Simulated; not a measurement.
# OH2, PBE: a self-consistent calculation at fixed positions

Program: an electronic-structure code (development build), plane waves with its own PAW datasets. The system is an isolated atom, molecule or cluster in a periodic box.

## Input

Lengths are in Å, energies in eV and positions fractional. Keys for the starting density, mixing and convergence are left out.

```yaml
crystal:
  lattice:
    - [11.006152, 0.0, 0.0]
    - [0.0, 11.566121, 0.0]
    - [0.0, 0.0, 10.850281]
  atoms:
    - { symbol: O, position: [0.532839248, 0.481139413, 0.526128184] }
    - { symbol: H, position: [0.467160752, 0.444543388, 0.481124067] }
    - { symbol: H, position: [0.515009709, 0.555456612, 0.473871816] }
kpoints:
  mp_grid: { grid: [1, 1, 1], shift: [0.0, 0.0, 0.0] }
magnetization:
  spin_polarized: false
scf:
  occupations: { method: fixed }
  lower_state_search: "off"
hamiltonian:
  pseudopotentials: { kind: paw }
  xc: pbe
basis:
  ecutwfc: 420
```

## Result

- Free energy: -598.9331 eV per cell, -199.6444 eV per atom (its zero depends on the PAW datasets)
- Valence electrons: 8
- k-points at the start of the run: 1
- Spin: not polarised

Electrons near each atom are the smooth valence density's integral over a sphere (radii in Å: O 0.95, H 0.66). The spheres may overlap, only waves up to 11 Å⁻¹ are summed, and the values aren't ionic charges.

| Atom | Electrons |
|---|---|
| O 1 | 5.87 |
| H 2 | 1.06 |
| H 3 | 0.88 |

Long-wave Fourier components of the smooth valence density, as its integral over the cell times exp(-iG·r), in electrons:

| h k l | d, Å | Re | Im |
|---|---|---|---|
| 0 1 0 | 11.566 | -7.67 | -0.75 |
| 1 0 0 | 11.006 | -7.61 | 1.23 |
| 0 0 1 | 10.850 | -7.65 | 0.85 |
| 1 1 0 | 7.973 | 7.39 | -0.48 |
| 1 -1 0 | 7.973 | 7.20 | -1.91 |
| 0 1 1 | 7.913 | 7.45 | -0.11 |
| 0 1 -1 | 7.913 | 7.22 | 1.55 |
| 1 0 1 | 7.727 | 7.09 | -1.99 |
| 1 0 -1 | 7.727 | 7.46 | -0.37 |
| 1 1 1 | 6.425 | -7.01 | 1.28 |
| 1 1 -1 | 6.425 | -7.15 | -0.36 |
| 1 -1 1 | 6.425 | -6.60 | 2.59 |
| 1 -1 -1 | 6.425 | -7.18 | 1.06 |
| 0 2 0 | 5.783 | 6.77 | 1.38 |

This state isn't known to be the ground state.
